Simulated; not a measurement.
# Ga9Ru3Tm3, PBE: a self-consistent calculation at fixed positions

Program: an electronic-structure code (development build), plane waves with its own PAW datasets. The cell is strained, with displaced atoms. It was generated, and needn't be a real material.

## Input

Lengths are in Å, energies in eV and positions fractional. Keys for the starting density, mixing and convergence are left out.

```yaml
crystal:
  lattice:
    - [6.070234, 0.036836, 0.028385]
    - [0.036836, 6.053224, 0.009634]
    - [0.028385, 0.009634, 6.257702]
  atoms:
    - { symbol: Ga, position: [0.466895, 0.514257, 0.502384] }
    - { symbol: Ga, position: [0.222178, 0.187514, 0.232336] }
    - { symbol: Ga, position: [0.786646, 0.201697, 0.210736] }
    - { symbol: Ga, position: [0.799294, 0.77055, 0.205829] }
    - { symbol: Ga, position: [0.212998, 0.814138, 0.218276] }
    - { symbol: Ga, position: [0.217097, 0.802803, 0.783505] }
    - { symbol: Ga, position: [0.789381, 0.807832, 0.794726] }
    - { symbol: Ga, position: [0.787807, 0.205373, 0.795263] }
    - { symbol: Ga, position: [0.193454, 0.222127, 0.784162] }
    - { symbol: Ru, position: [0.514069, 0.010098, 0.998339] }
    - { symbol: Ru, position: [0.990098, 0.501657, 0.003838] }
    - { symbol: Ru, position: [0.001564, 0.0136, 0.521197] }
    - { symbol: Tm, position: [0.029524, 0.510523, 0.472523] }
    - { symbol: Tm, position: [0.494723, 0.987081, 0.492788] }
    - { symbol: Tm, position: [0.486395, 0.504693, 0.99235] }
kpoints:
  mp_grid: { grid: [3, 3, 3], shift: [0.0, 0.5, 0.0] }
magnetization:
  spin_polarized: false
scf:
  occupations: { method: fermi_dirac }
  lower_state_search: "off"
hamiltonian:
  pseudopotentials: { kind: paw }
  xc: pbe
basis:
  ecutwfc: 420
```

## Result

- Free energy: -90421.1003 eV per cell, -6028.0734 eV per atom (its zero depends on the PAW datasets)
- Energy extrapolated to zero smearing: -90420.5534 eV per cell
- Valence electrons: 234
- k-points at the start of the run: 14
- Spin: not polarised

Electrons near each atom are the smooth valence density's integral over a sphere (radii in Å: Ga 1.40, Ru 1.40, Tm 1.40). The spheres may overlap, only waves up to 11 Å⁻¹ are summed, and the values aren't ionic charges.

| Atom | Electrons |
|---|---|
| Ga 1 | 12.04 |
| Ga 2 | 12.64 |
| Ga 3 | 12.48 |
| Ga 4 | 12.59 |
| Ga 5 | 12.63 |
| Ga 6 | 12.52 |
| Ga 7 | 12.63 |
| Ga 8 | 12.74 |
| Ga 9 | 12.57 |
| Ru 10 | 15.64 |
| Ru 11 | 15.50 |
| Ru 12 | 15.65 |
| Tm 13 | 21.24 |
| Tm 14 | 21.23 |
| Tm 15 | 21.11 |

Long-wave Fourier components of the smooth valence density, as its integral over the cell times exp(-iG·r), in electrons:

| h k l | d, Å | Re | Im |
|---|---|---|---|
| 0 0 1 | 6.258 | 3.34 | -1.99 |
| 1 0 0 | 6.070 | 4.83 | -6.78 |
| 0 1 0 | 6.053 | 9.03 | 2.37 |
| 1 0 1 | 4.377 | -16.4 | 9.11 |
| 0 1 1 | 4.357 | -14.1 | 0.80 |
| 0 1 -1 | 4.344 | -16.5 | -4.27 |
| 1 0 -1 | 4.337 | -14.0 | 11.5 |
| 1 1 0 | 4.312 | -14.1 | 2.51 |
| 1 -1 0 | 4.260 | -15.1 | 6.59 |
| 1 1 1 | 3.565 | 8.29 | 7.55 |
| 1 1 -1 | 3.536 | 10.8 | -6.55 |
| 1 -1 1 | 3.529 | 2.04 | 1.06 |
| 1 -1 -1 | 3.514 | 16.4 | -10.6 |
| 0 0 2 | 3.129 | 20.1 | 8.00 |

This state isn't known to be the ground state.
